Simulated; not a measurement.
# La2Cu2S6, r2SCAN: a self-consistent calculation at fixed positions

Program: an electronic-structure code (development build), plane waves with its own PAW datasets. The cell is a known structure type with other elements put in, at an estimated volume. It was generated, and needn't be a real material.

## Input

Lengths are in Å, energies in eV and positions fractional. Keys for the starting density, mixing and convergence are left out.

```yaml
crystal:
  lattice:
    - [3.16122576, 1.82513238, 5.06506376]
    - [-3.16122576, 1.82513238, 5.06506376]
    - [0.0, -3.65026575, 5.06506376]
  atoms:
    - { symbol: La, position: [0.25, 0.25, 0.25] }
    - { symbol: La, position: [0.75, 0.75, 0.75] }
    - { symbol: Cu, position: [0.0, 0.0, 0.0] }
    - { symbol: Cu, position: [0.5, 0.5, 0.5] }
    - { symbol: S, position: [0.7903, 0.7097, 0.25] }
    - { symbol: S, position: [0.25, 0.7903, 0.7097] }
    - { symbol: S, position: [0.7097, 0.25, 0.7903] }
    - { symbol: S, position: [0.2097, 0.2903, 0.75] }
    - { symbol: S, position: [0.75, 0.2097, 0.2903] }
    - { symbol: S, position: [0.2903, 0.75, 0.2097] }
kpoints:
  mp_grid: { grid: [4, 4, 4], shift: [0.5, 0.5, 0.5] }
magnetization:
  spin_polarized: false
scf:
  occupations: { method: gaussian, width: 0.0803 }
  lower_state_search: "off"
hamiltonian:
  pseudopotentials: { kind: paw }
  xc: r2scan
basis:
  ecutwfc: 500
```

## Result

- Free energy: -31237.7325 eV per cell, -3123.7733 eV per atom (its zero depends on the PAW datasets)
- Energy extrapolated to zero smearing: -31237.7239 eV per cell
- Valence electrons: 96
- k-points at the start of the run: 10
- Spin: not polarised

Electrons near each atom are the smooth valence density's integral over a sphere (radii in Å: La 1.40, Cu 1.40, S 1.32). The spheres may overlap, only waves up to 11 Å⁻¹ are summed, and the values aren't ionic charges.

| Atom | Electrons |
|---|---|
| La 1 | 8.09 |
| La 2 | 8.09 |
| Cu 3 | 19.36 |
| Cu 4 | 19.36 |
| S 5 | 5.52 |
| S 6 | 5.52 |
| S 7 | 5.52 |
| S 8 | 5.52 |
| S 9 | 5.52 |
| S 10 | 5.52 |

Long-wave Fourier components of the smooth valence density, as its integral over the cell times exp(-iG·r), in electrons:

| h k l | d, Å | Re | Im |
|---|---|---|---|
| 1 0 1 | 4.442 | 27.8 | 0.00 |
| 0 1 1 | 4.442 | 27.8 | 0.00 |
| 1 1 0 | 4.442 | 27.8 | 0.00 |
| 1 -1 0 | 3.161 | 32.0 | 0.00 |
| 0 1 -1 | 3.161 | 32.0 | 0.00 |
| 1 0 -1 | 3.161 | 32.0 | 0.00 |
| 1 1 2 | 3.121 | 32.5 | 0.00 |
| 1 2 1 | 3.121 | 32.5 | 0.00 |
| 2 1 1 | 3.121 | 32.5 | 0.00 |
| 0 1 2 | 2.682 | 4.35 | 0.00 |
| 1 0 2 | 2.682 | -4.35 | 0.00 |
| 0 2 1 | 2.682 | -4.35 | 0.00 |
| 2 0 1 | 2.682 | 4.35 | 0.00 |
| 2 1 0 | 2.682 | -4.35 | 0.00 |

This state isn't known to be the ground state.
